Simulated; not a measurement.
# Mn4Tb4Sn4, PBE: a self-consistent calculation at fixed positions

Program: an electronic-structure code (development build), plane waves with its own PAW datasets. The cell is a known structure type with other elements put in, at an estimated volume. It was generated, and needn't be a real material.

## Input

Lengths are in Å, energies in eV and positions fractional. Keys for the starting density, mixing and convergence are left out.

```yaml
crystal:
  lattice:
    - [4.54171214, 0.0, 0.0]
    - [0.0, 4.54171214, 0.0]
    - [0.0, 0.0, 15.11950728]
  atoms:
    - { symbol: Mn, position: [0.75, 0.25, 0.25] }
    - { symbol: Mn, position: [0.75, 0.25, 0.75] }
    - { symbol: Mn, position: [0.25, 0.75, 0.25] }
    - { symbol: Mn, position: [0.25, 0.75, 0.75] }
    - { symbol: Tb, position: [0.25, 0.25, 0.0851] }
    - { symbol: Tb, position: [0.25, 0.25, 0.5851] }
    - { symbol: Tb, position: [0.75, 0.75, 0.4149] }
    - { symbol: Tb, position: [0.75, 0.75, 0.9149] }
    - { symbol: Sn, position: [0.25, 0.25, 0.35725] }
    - { symbol: Sn, position: [0.25, 0.25, 0.85725] }
    - { symbol: Sn, position: [0.75, 0.75, 0.14275] }
    - { symbol: Sn, position: [0.75, 0.75, 0.64275] }
kpoints:
  mp_grid: { grid: [4, 4, 2], shift: [0.0, 0.0, 0.0] }
magnetization:
  spin_polarized: true
scf:
  occupations: { method: fermi_dirac }
hamiltonian:
  pseudopotentials: { kind: paw }
  xc: pbe
basis:
  ecutwfc: 420
```

## Result

- Free energy: -79470.9223 eV per cell, -6622.5769 eV per atom (its zero depends on the PAW datasets)
- Energy extrapolated to zero smearing: -79470.3698 eV per cell
- Valence electrons: 192
- k-points at the start of the run: 20 (the crystal's symmetry wasn't imposed)
- Spin: collinear
- Total spin moment of the cell: about 0.0 μB

Electrons near each atom are the smooth valence density's integral over a sphere (radii in Å: Mn 1.40, Tb 1.40, Sn 1.40). The spheres may overlap, only waves up to 11 Å⁻¹ are summed, and the values aren't ionic charges. The spin moments are the program's own, from other spheres that don't overlap.

| Atom | Electrons | Spin moment, μB |
|---|---|---|
| Mn 1 | 14.12 | 3.59 |
| Mn 2 | 14.12 | -3.59 |
| Mn 3 | 14.12 | -3.59 |
| Mn 4 | 14.12 | 3.59 |
| Tb 5 | 16.66 | 5.87 |
| Tb 6 | 16.66 | -5.87 |
| Tb 7 | 16.66 | -5.87 |
| Tb 8 | 16.66 | 5.87 |
| Sn 9 | 12.40 | 0.02 |
| Sn 10 | 12.40 | -0.02 |
| Sn 11 | 12.40 | -0.02 |
| Sn 12 | 12.40 | 0.02 |

Long-wave Fourier components of the smooth valence density, as its integral over the cell times exp(-iG·r), in electrons:

| h k l | d, Å | Re | Im |
|---|---|---|---|
| 0 0 2 | 7.560 | -34.3 | 0.00 |
| 0 1 2 | 3.893 | -9.11 | 0.00 |
| 0 1 -2 | 3.893 | 9.11 | 0.00 |
| 1 0 2 | 3.893 | -9.09 | 0.00 |
| 1 0 -2 | 3.893 | 9.09 | 0.00 |
| 0 0 4 | 3.780 | -17.6 | 0.00 |
| 1 1 0 | 3.212 | -39.9 | 0.00 |
| 1 -1 0 | 3.212 | 39.9 | 0.00 |
| 1 1 2 | 2.956 | -55.8 | 0.00 |
| 1 1 -2 | 2.956 | -55.8 | 0.00 |
| 1 -1 2 | 2.956 | 55.8 | 0.00 |
| 1 -1 -2 | 2.956 | 55.8 | 0.00 |
| 0 1 4 | 2.905 | -51.5 | 0.00 |
| 0 1 -4 | 2.905 | 51.5 | 0.00 |

This state isn't known to be the ground state. An open f shell has many self-consistent states, and a run often ends in a higher one.
